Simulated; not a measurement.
# LuMn6Ge6, a composed functional: a self-consistent calculation at fixed positions

Program: an electronic-structure code (development build), plane waves with its own PAW datasets. The cell matches entry 1006094 of the Crystallography Open Database, at 0.990 times its volume per atom.

## Input

Lengths are in Å, energies in eV and positions fractional. Keys for the starting density, mixing and convergence are left out.

```yaml
crystal:
  lattice:
    - [5.181282, 0.0, 0.0]
    - [-2.590641, 4.487126, 0.0]
    - [0.0, 0.0, 8.088372]
  atoms:
    - { symbol: Lu, position: [0.0, 0.0, 0.0] }
    - { symbol: Mn, position: [0.5, 0.0, 0.2486] }
    - { symbol: Mn, position: [0.5, 0.5, 0.2486] }
    - { symbol: Mn, position: [0.0, 0.5, 0.2486] }
    - { symbol: Mn, position: [0.0, 0.5, 0.7514] }
    - { symbol: Mn, position: [0.5, 0.5, 0.7514] }
    - { symbol: Mn, position: [0.5, 0.0, 0.7514] }
    - { symbol: Ge, position: [0.3333, 0.6667, 0.5] }
    - { symbol: Ge, position: [0.6666, 0.3333, 0.5] }
    - { symbol: Ge, position: [0.3333, 0.6667, 0.0] }
    - { symbol: Ge, position: [0.6666, 0.3333, 0.0] }
    - { symbol: Ge, position: [0.0, 0.0, 0.3404] }
    - { symbol: Ge, position: [0.0, 0.0, 0.6596] }
kpoints:
  mp_grid: { grid: [4, 4, 3], shift: [0.0, 0.0, 0.5] }
magnetization:
  spin_polarized: false
scf:
  occupations: { method: fermi_dirac, width: 0.0269 }
  lower_state_search: "off"
hamiltonian:
  pseudopotentials: { kind: paw }
  xc: { exchange: rpw86, correlation: lda }
basis:
  ecutwfc: 420
```

## Result

- Free energy: -64752.8509 eV per cell, -4980.9885 eV per atom (its zero depends on the PAW datasets)
- Energy extrapolated to zero smearing: -64752.8264 eV per cell
- Valence electrons: 199
- k-points at the start of the run: 14
- Spin: not polarised

Electrons near each atom are the smooth valence density's integral over a sphere (radii in Å: Lu 1.40, Mn 1.40, Ge 1.40). The spheres may overlap, only waves up to 11 Å⁻¹ are summed, and the values aren't ionic charges.

| Atom | Electrons |
|---|---|
| Lu 1 | 23.01 |
| Mn 2 | 14.88 |
| Mn 3 | 14.89 |
| Mn 4 | 14.89 |
| Mn 5 | 14.89 |
| Mn 6 | 14.89 |
| Mn 7 | 14.88 |
| Ge 8 | 13.14 |
| Ge 9 | 13.14 |
| Ge 10 | 13.34 |
| Ge 11 | 13.34 |
| Ge 12 | 13.10 |
| Ge 13 | 13.10 |

Long-wave Fourier components of the smooth valence density, as its integral over the cell times exp(-iG·r), in electrons:

| h k l | d, Å | Re | Im |
|---|---|---|---|
| 0 0 1 | 8.088 | 10.0 | 0.00 |
| 0 1 0 | 4.487 | -4.57 | 0.00 |
| 1 0 0 | 4.487 | -4.59 | -0.01 |
| 1 -1 0 | 4.487 | -4.59 | -0.01 |
| 0 0 2 | 4.044 | -17.8 | 0.00 |
| 0 1 1 | 3.924 | 7.50 | 0.00 |
| 0 1 -1 | 3.924 | 7.50 | 0.00 |
| 1 0 1 | 3.924 | 7.50 | 0.00 |
| 1 0 -1 | 3.924 | 7.50 | 0.00 |
| 1 -1 1 | 3.924 | 7.50 | 0.00 |
| 1 -1 -1 | 3.924 | 7.50 | 0.00 |
| 0 1 2 | 3.004 | 10.6 | 0.00 |
| 0 1 -2 | 3.004 | 10.6 | 0.00 |
| 1 0 2 | 3.004 | 10.6 | -0.01 |

This state isn't known to be the ground state.
